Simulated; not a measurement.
# Ca3Al7Ag2, PBEsol: a self-consistent calculation at fixed positions

Program: an electronic-structure code (development build), plane waves with its own PAW datasets. The cell is disordered. It was generated, and needn't be a real material.

## Input

Lengths are in Å, energies in eV and positions fractional. Keys for the starting density, mixing and convergence are left out.

```yaml
crystal:
  lattice:
    - [6.113355, 0.116735, -0.205604]
    - [-0.617258, 6.067622, -0.247557]
    - [0.082103, 2.009845, 6.683907]
  atoms:
    - { symbol: Ca, position: [0.966678, 0.330408, 0.463722] }
    - { symbol: Ca, position: [0.094976, 0.924454, 0.823036] }
    - { symbol: Al, position: [0.426011, 0.611234, 0.882148] }
    - { symbol: Al, position: [0.476857, 0.073763, 0.175712] }
    - { symbol: Al, position: [0.157511, 0.319527, 0.091513] }
    - { symbol: Al, position: [0.391776, 0.148643, 0.507597] }
    - { symbol: Al, position: [0.19291, 0.737689, 0.232237] }
    - { symbol: Al, position: [0.872371, 0.986678, 0.159374] }
    - { symbol: Al, position: [0.81796, 0.507449, 0.944265] }
    - { symbol: Ca, position: [0.699542, 0.805402, 0.547694] }
    - { symbol: Ag, position: [0.662734, 0.142205, 0.81633] }
    - { symbol: Ag, position: [0.565043, 0.526463, 0.255283] }
kpoints:
  mp_grid: { grid: [3, 3, 3], shift: [0.0, 0.5, 0.0] }
magnetization:
  spin_polarized: false
scf:
  occupations: { method: methfessel_paxton, width: 0.0419 }
  lower_state_search: "off"
hamiltonian:
  pseudopotentials: { kind: paw }
  xc: pbesol
basis:
  ecutwfc: 420
```

## Result

- Free energy: -24094.3894 eV per cell, -2007.8658 eV per atom (its zero depends on the PAW datasets)
- Energy extrapolated to zero smearing: -24094.3891 eV per cell
- Valence electrons: 89
- k-points at the start of the run: 14
- Spin: not polarised

Electrons near each atom are the smooth valence density's integral over a sphere (radii in Å: Ca 1.40, Al 1.40, Ag 1.40). The spheres may overlap, only waves up to 11 Å⁻¹ are summed, and the values aren't ionic charges.

| Atom | Electrons |
|---|---|
| Ca 1 | 8.58 |
| Ca 2 | 8.67 |
| Al 3 | 2.08 |
| Al 4 | 2.26 |
| Al 5 | 2.26 |
| Al 6 | 2.10 |
| Al 7 | 2.10 |
| Al 8 | 2.24 |
| Al 9 | 2.12 |
| Ca 10 | 8.63 |
| Ag 11 | 18.16 |
| Ag 12 | 18.19 |

Long-wave Fourier components of the smooth valence density, as its integral over the cell times exp(-iG·r), in electrons:

| h k l | d, Å | Re | Im |
|---|---|---|---|
| 0 0 1 | 6.765 | -0.59 | 1.97 |
| 1 0 0 | 6.098 | -13.4 | 23.5 |
| 0 1 0 | 5.897 | 0.61 | -6.83 |
| 0 1 1 | 5.111 | 13.2 | 26.4 |
| 1 0 1 | 4.541 | -8.75 | 4.95 |
| 1 0 -1 | 4.518 | 1.85 | -12.5 |
| 1 -1 0 | 4.418 | 3.47 | 1.39 |
| 1 1 0 | 4.080 | 14.5 | -0.71 |
| 1 -1 -1 | 4.049 | -5.44 | 12.4 |
| 0 1 -1 | 3.986 | -0.52 | -30.5 |
| 1 1 1 | 3.797 | -6.12 | 7.80 |
| 1 -1 1 | 3.427 | -5.23 | -28.6 |
| 0 0 2 | 3.382 | -15.8 | 14.2 |
| 0 1 2 | 3.306 | 12.1 | 6.99 |

This state isn't known to be the ground state.
